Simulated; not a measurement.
# Y, r2SCAN: a self-consistent calculation at fixed positions

Program: an electronic-structure code (development build), plane waves with its own PAW datasets. The cell is a known structure type with other elements put in, then strained and with its atoms displaced. It was generated, and needn't be a real material.

## Input

Lengths are in Å, energies in eV and positions fractional. Keys for the starting density, mixing and convergence are left out.

```yaml
crystal:
  lattice:
    - [-0.016891, 2.451075, 2.427779]
    - [2.401647, -0.00173, 2.412618]
    - [2.408997, 2.443264, -0.009081]
  atoms:
    - { symbol: "Y", position: [0.063702, 0.020548, 0.882534] }
kpoints:
  mp_grid: { grid: [6, 6, 6], shift: [0.5, 0.5, 0.5] }
magnetization:
  spin_polarized: false
scf:
  occupations: { method: fermi_dirac }
  lower_state_search: "off"
hamiltonian:
  pseudopotentials: { kind: paw }
  xc: r2scan
basis:
  ecutwfc: 500
```

## Result

- Free energy: -3859.5936 eV per cell, -3859.5936 eV per atom (its zero depends on the PAW datasets)
- Energy extrapolated to zero smearing: -3859.5716 eV per cell
- Valence electrons: 11
- k-points at the start of the run: 108
- Spin: not polarised

Electrons near each atom are the smooth valence density's integral over a sphere (radii in Å: Y 1.40). The spheres may overlap, only waves up to 11 Å⁻¹ are summed, and the values aren't ionic charges.

| Atom | Electrons |
|---|---|
| Y 1 | 8.96 |

Long-wave Fourier components of the smooth valence density, as its integral over the cell times exp(-iG·r), in electrons:

| h k l | d, Å | Re | Im |
|---|---|---|---|
| 1 0 0 | 2.820 | 4.43 | -1.87 |
| 0 0 1 | 2.808 | 3.54 | 3.22 |
| 0 1 0 | 2.796 | 4.72 | -0.61 |
| 1 1 1 | 2.794 | 4.66 | 0.99 |
| 1 0 1 | 2.448 | 3.81 | 1.34 |
| 1 1 0 | 2.425 | 3.45 | -2.02 |
| 0 1 1 | 2.414 | 3.26 | 2.27 |
| 2 1 1 | 1.725 | 2.00 | -0.39 |
| 1 -1 0 | 1.722 | 1.96 | -0.55 |
| 0 1 -1 | 1.721 | 1.31 | -1.55 |
| 1 0 -1 | 1.719 | 0.85 | -1.84 |
| 1 1 2 | 1.715 | 1.17 | 1.63 |
| 1 2 1 | 1.702 | 1.95 | 0.15 |
| 2 0 1 | 1.477 | 1.15 | -0.07 |

This state isn't known to be the ground state.
